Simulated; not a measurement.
# H4Hf2, a composed functional: a self-consistent calculation at fixed positions

Program: an electronic-structure code (development build), plane waves with its own PAW datasets. The cell is strained, with displaced atoms. It was generated, and needn't be a real material.

## Input

Lengths are in Å, energies in eV and positions fractional. Keys for the starting density, mixing and convergence are left out.

```yaml
crystal:
  lattice:
    - [-0.024858, 3.424467, 4.263366]
    - [1.686524, -1.70745, 2.117956]
    - [1.709166, 1.706342, -2.136897]
  atoms:
    - { symbol: H, position: [0.375206, 0.897062, 0.096745] }
    - { symbol: H, position: [0.868553, 0.393429, 0.667622] }
    - { symbol: H, position: [0.130673, 0.586488, 0.374341] }
    - { symbol: H, position: [0.61685, 0.15938, 0.867477] }
    - { symbol: Hf, position: [0.00943, 0.991367, 0.009491] }
    - { symbol: Hf, position: [0.493567, 0.447112, 0.469307] }
kpoints:
  mp_grid: { grid: [4, 6, 6], shift: [0.0, 0.5, 0.5] }
magnetization:
  spin_polarized: false
scf:
  occupations: { method: fermi_dirac }
  lower_state_search: "off"
hamiltonian:
  pseudopotentials: { kind: paw }
  xc: { exchange: r2scan, correlation: pbe }
basis:
  ecutwfc: 500
```

## Result

- Free energy: -31528.8933 eV per cell, -5254.8156 eV per atom (its zero depends on the PAW datasets)
- Energy extrapolated to zero smearing: -31528.8753 eV per cell
- Valence electrons: 56
- k-points at the start of the run: 72
- Spin: not polarised

Electrons near each atom are the smooth valence density's integral over a sphere (radii in Å: H 0.66, Hf 1.40). The spheres may overlap, only waves up to 11 Å⁻¹ are summed, and the values aren't ionic charges.

| Atom | Electrons |
|---|---|
| H 1 | 0.81 |
| H 2 | 0.77 |
| H 3 | 0.80 |
| H 4 | 0.78 |
| Hf 5 | 24.22 |
| Hf 6 | 24.31 |

Long-wave Fourier components of the smooth valence density, as its integral over the cell times exp(-iG·r), in electrons:

| h k l | d, Å | Re | Im |
|---|---|---|---|
| 1 0 0 | 5.339 | -0.11 | -2.28 |
| 0 0 1 | 2.872 | 0.48 | -4.04 |
| 0 1 0 | 2.855 | 0.69 | -4.86 |
| 1 0 -1 | 2.670 | 31.9 | -2.41 |
| 2 0 0 | 2.670 | 31.7 | -0.61 |
| 0 1 -1 | 2.663 | 31.7 | 4.04 |
| 1 1 0 | 2.641 | 30.3 | 5.69 |
| 1 1 -1 | 2.620 | 0.17 | -2.40 |
| 1 -1 0 | 2.410 | 26.5 | -6.10 |
| 1 0 1 | 2.409 | 26.6 | 1.65 |
| 1 -1 1 | 2.201 | -0.06 | -1.43 |
| 2 1 -1 | 2.130 | 23.7 | 2.85 |
| 2 0 -1 | 2.087 | 0.28 | 0.80 |
| 2 1 0 | 2.066 | 0.94 | -5.71 |

This state isn't known to be the ground state.
